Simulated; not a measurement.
# Th2Mg4, a composed functional: a self-consistent calculation at fixed positions

Program: an electronic-structure code (development build), plane waves with its own PAW datasets. The cell is strained, with displaced atoms. It was generated, and needn't be a real material.

## Input

Lengths are in Å, energies in eV and positions fractional. Keys for the starting density, mixing and convergence are left out.

```yaml
crystal:
  lattice:
    - [0.03865, 4.260218, 4.126775]
    - [4.352366, -0.0973, 4.262725]
    - [4.217913, 4.261716, 0.037152]
  atoms:
    - { symbol: Th, position: [0.005946, 0.002453, 0.991943] }
    - { symbol: Th, position: [0.256385, 0.257761, 0.236966] }
    - { symbol: Mg, position: [0.62595, 0.643266, 0.620403] }
    - { symbol: Mg, position: [0.105363, 0.642825, 0.619515] }
    - { symbol: Mg, position: [0.626547, 0.638628, 0.129982] }
    - { symbol: Mg, position: [0.60794, 0.140006, 0.646116] }
kpoints:
  mp_grid: { grid: [4, 4, 4], shift: [0.5, 0.5, 0.0] }
magnetization:
  spin_polarized: false
scf:
  occupations: { method: fermi_dirac }
  lower_state_search: "off"
hamiltonian:
  pseudopotentials: { kind: paw }
  xc: { exchange: { pbe: 0.13, rpbe: 0.87 }, correlation: lyp }
basis:
  ecutwfc: 420
```

## Result

- Free energy: -34168.6889 eV per cell, -5694.7815 eV per atom (its zero depends on the PAW datasets)
- Energy extrapolated to zero smearing: -34168.5851 eV per cell
- Valence electrons: 64
- k-points at the start of the run: 32
- Spin: not polarised

Electrons near each atom are the smooth valence density's integral over a sphere (radii in Å: Th 1.40, Mg 1.40). The spheres may overlap, only waves up to 11 Å⁻¹ are summed, and the values aren't ionic charges.

| Atom | Electrons |
|---|---|
| Th 1 | 8.52 |
| Th 2 | 8.52 |
| Mg 3 | 9.03 |
| Mg 4 | 9.03 |
| Mg 5 | 9.02 |
| Mg 6 | 9.04 |

Long-wave Fourier components of the smooth valence density, as its integral over the cell times exp(-iG·r), in electrons:

| h k l | d, Å | Re | Im |
|---|---|---|---|
| 0 1 0 | 5.049 | -3.40 | 5.58 |
| 1 1 1 | 4.899 | -5.07 | -3.82 |
| 0 0 1 | 4.840 | -3.68 | 5.16 |
| 1 0 0 | 4.835 | -4.71 | 4.51 |
| 1 0 1 | 4.308 | -0.98 | -0.30 |
| 0 1 1 | 4.262 | 1.48 | -0.20 |
| 1 1 0 | 4.173 | -1.95 | 0.34 |
| 1 -1 0 | 3.063 | 8.00 | -1.86 |
| 1 2 1 | 3.044 | 7.77 | 0.74 |
| 0 1 -1 | 3.032 | 7.39 | -2.71 |
| 1 1 2 | 2.998 | 7.20 | 0.82 |
| 2 1 1 | 2.964 | 7.27 | -1.86 |
| 1 0 -1 | 2.923 | 6.77 | -0.08 |
| 1 -1 1 | 2.630 | 13.5 | -10.8 |

This state isn't known to be the ground state.
